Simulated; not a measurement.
# Ru4Ag8, a composed functional: a self-consistent calculation at fixed positions

Program: an electronic-structure code (development build), plane waves with its own PAW datasets. The cell is a known structure type with other elements put in, at an estimated volume. It was generated, and needn't be a real material.

## Input

Lengths are in Å, energies in eV and positions fractional. Keys for the starting density, mixing and convergence are left out.

```yaml
crystal:
  lattice:
    - [6.02566789, 0.0, 0.0]
    - [0.0, 6.02566789, 0.0]
    - [0.0, 0.0, 6.02566789]
  atoms:
    - { symbol: Ru, position: [0.0, 0.0, 0.0] }
    - { symbol: Ru, position: [0.5, 0.0, 0.5] }
    - { symbol: Ru, position: [0.5, 0.5, 0.0] }
    - { symbol: Ru, position: [0.0, 0.5, 0.5] }
    - { symbol: Ag, position: [0.35115, 0.35115, 0.35115] }
    - { symbol: Ag, position: [0.14885, 0.64885, 0.85115] }
    - { symbol: Ag, position: [0.85115, 0.14885, 0.64885] }
    - { symbol: Ag, position: [0.64885, 0.85115, 0.14885] }
    - { symbol: Ag, position: [0.64885, 0.64885, 0.64885] }
    - { symbol: Ag, position: [0.85115, 0.35115, 0.14885] }
    - { symbol: Ag, position: [0.14885, 0.85115, 0.35115] }
    - { symbol: Ag, position: [0.35115, 0.14885, 0.85115] }
kpoints:
  mp_grid: { grid: [3, 3, 3], shift: [0.5, 0.5, 0.5] }
magnetization:
  spin_polarized: false
scf:
  occupations: { method: fermi_dirac }
  lower_state_search: "off"
hamiltonian:
  pseudopotentials: { kind: paw }
  xc: { exchange: rpbe, correlation: vwn5 }
basis:
  ecutwfc: 420
```

## Result

- Free energy: -84943.9502 eV per cell, -7078.6625 eV per atom (its zero depends on the PAW datasets)
- Energy extrapolated to zero smearing: -84943.7564 eV per cell
- Valence electrons: 216
- k-points at the start of the run: 4
- Spin: not polarised

Electrons near each atom are the smooth valence density's integral over a sphere (radii in Å: Ru 1.40, Ag 1.40). The spheres may overlap, only waves up to 11 Å⁻¹ are summed, and the values aren't ionic charges.

| Atom | Electrons |
|---|---|
| Ru 1 | 15.40 |
| Ru 2 | 15.40 |
| Ru 3 | 15.40 |
| Ru 4 | 15.40 |
| Ag 5 | 18.30 |
| Ag 6 | 18.30 |
| Ag 7 | 18.30 |
| Ag 8 | 18.30 |
| Ag 9 | 18.30 |
| Ag 10 | 18.30 |
| Ag 11 | 18.30 |
| Ag 12 | 18.30 |

Long-wave Fourier components of the smooth valence density, as its integral over the cell times exp(-iG·r), in electrons:

| h k l | d, Å | Re | Im |
|---|---|---|---|
| 1 1 1 | 3.479 | 20.4 | 0.00 |
| 1 1 -1 | 3.479 | 20.4 | 0.00 |
| 1 -1 1 | 3.479 | 20.4 | 0.00 |
| 1 -1 -1 | 3.479 | 20.4 | 0.00 |
| 0 0 2 | 3.013 | 9.02 | 0.00 |
| 0 2 0 | 3.013 | 9.02 | 0.00 |
| 2 0 0 | 3.013 | 9.02 | 0.00 |
| 0 2 1 | 2.695 | 71.3 | 0.00 |
| 0 2 -1 | 2.695 | -71.3 | 0.00 |
| 1 0 2 | 2.695 | 71.3 | 0.00 |
| 1 0 -2 | 2.695 | -71.3 | 0.00 |
| 2 1 0 | 2.695 | 71.3 | 0.00 |
| 2 -1 0 | 2.695 | -71.3 | 0.00 |
| 1 1 2 | 2.460 | -38.9 | 0.00 |

This state isn't known to be the ground state.
